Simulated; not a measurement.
# CaMgH2O6, r2SCAN: a self-consistent calculation at fixed positions

Program: an electronic-structure code (development build), plane waves with its own PAW datasets. The cell is a known structure type with other elements put in, then strained and with its atoms displaced. It was generated, and needn't be a real material.

## Input

Lengths are in Å, energies in eV and positions fractional. Keys for the starting density, mixing and convergence are left out.

```yaml
crystal:
  lattice:
    - [4.661868, 0.000273, -0.009944]
    - [-2.330697, 4.040507, 0.010971]
    - [-2.341889, 1.354427, 5.167689]
  atoms:
    - { symbol: Ca, position: [0.01792, 0.018692, 0.999901] }
    - { symbol: Mg, position: [0.506682, 0.511802, 0.467652] }
    - { symbol: H, position: [0.242428, 0.73954, 0.708313] }
    - { symbol: H, position: [0.737394, 0.242333, 0.272234] }
    - { symbol: O, position: [0.498587, 0.708962, 0.727184] }
    - { symbol: O, position: [0.281985, 0.005487, 0.763673] }
    - { symbol: O, position: [0.962422, 0.487629, 0.750271] }
    - { symbol: O, position: [0.500518, 0.264799, 0.279033] }
    - { symbol: O, position: [0.734763, 0.974709, 0.267793] }
    - { symbol: O, position: [0.043558, 0.516115, 0.260887] }
kpoints:
  mp_grid: { grid: [5, 5, 4], shift: [0.5, 0.0, 0.5] }
magnetization:
  spin_polarized: false
scf:
  occupations: { method: fermi_dirac }
  lower_state_search: "off"
hamiltonian:
  pseudopotentials: { kind: paw }
  xc: r2scan
basis:
  ecutwfc: 500
```

## Result

- Free energy: -7180.0218 eV per cell, -718.0022 eV per atom (its zero depends on the PAW datasets)
- Energy extrapolated to zero smearing: -7179.8466 eV per cell
- Valence electrons: 58
- k-points at the start of the run: 50
- Spin: not polarised

Electrons near each atom are the smooth valence density's integral over a sphere (radii in Å: Ca 1.40, Mg 1.40, H 0.66, O 0.95). The spheres may overlap, only waves up to 11 Å⁻¹ are summed, and the values aren't ionic charges.

| Atom | Electrons |
|---|---|
| Ca 1 | 8.76 |
| Mg 2 | 9.93 |
| H 3 | 0.81 |
| H 4 | 0.86 |
| O 5 | 5.50 |
| O 6 | 5.43 |
| O 7 | 5.50 |
| O 8 | 5.63 |
| O 9 | 5.53 |
| O 10 | 5.48 |

Long-wave Fourier components of the smooth valence density, as its integral over the cell times exp(-iG·r), in electrons:

| h k l | d, Å | Re | Im |
|---|---|---|---|
| 0 0 1 | 5.161 | -3.08 | -1.75 |
| 1 -1 -1 | 3.912 | -2.48 | 0.89 |
| 0 1 0 | 3.907 | -2.90 | 0.36 |
| 1 0 0 | 3.905 | -2.97 | -0.54 |
| 0 1 1 | 3.586 | 5.64 | -0.58 |
| 1 0 -1 | 3.584 | 6.77 | -2.98 |
| 1 -1 0 | 3.572 | 4.47 | 0.27 |
| 1 -1 -2 | 2.801 | 17.5 | -1.88 |
| 1 0 1 | 2.791 | 20.2 | -0.45 |
| 0 1 -1 | 2.791 | 19.8 | -1.81 |
| 0 0 2 | 2.580 | -12.3 | 4.92 |
| 0 1 2 | 2.461 | 2.43 | -2.03 |
| 1 0 -2 | 2.460 | 0.25 | 2.39 |
| 1 -1 1 | 2.451 | -0.27 | -2.40 |

This state isn't known to be the ground state.
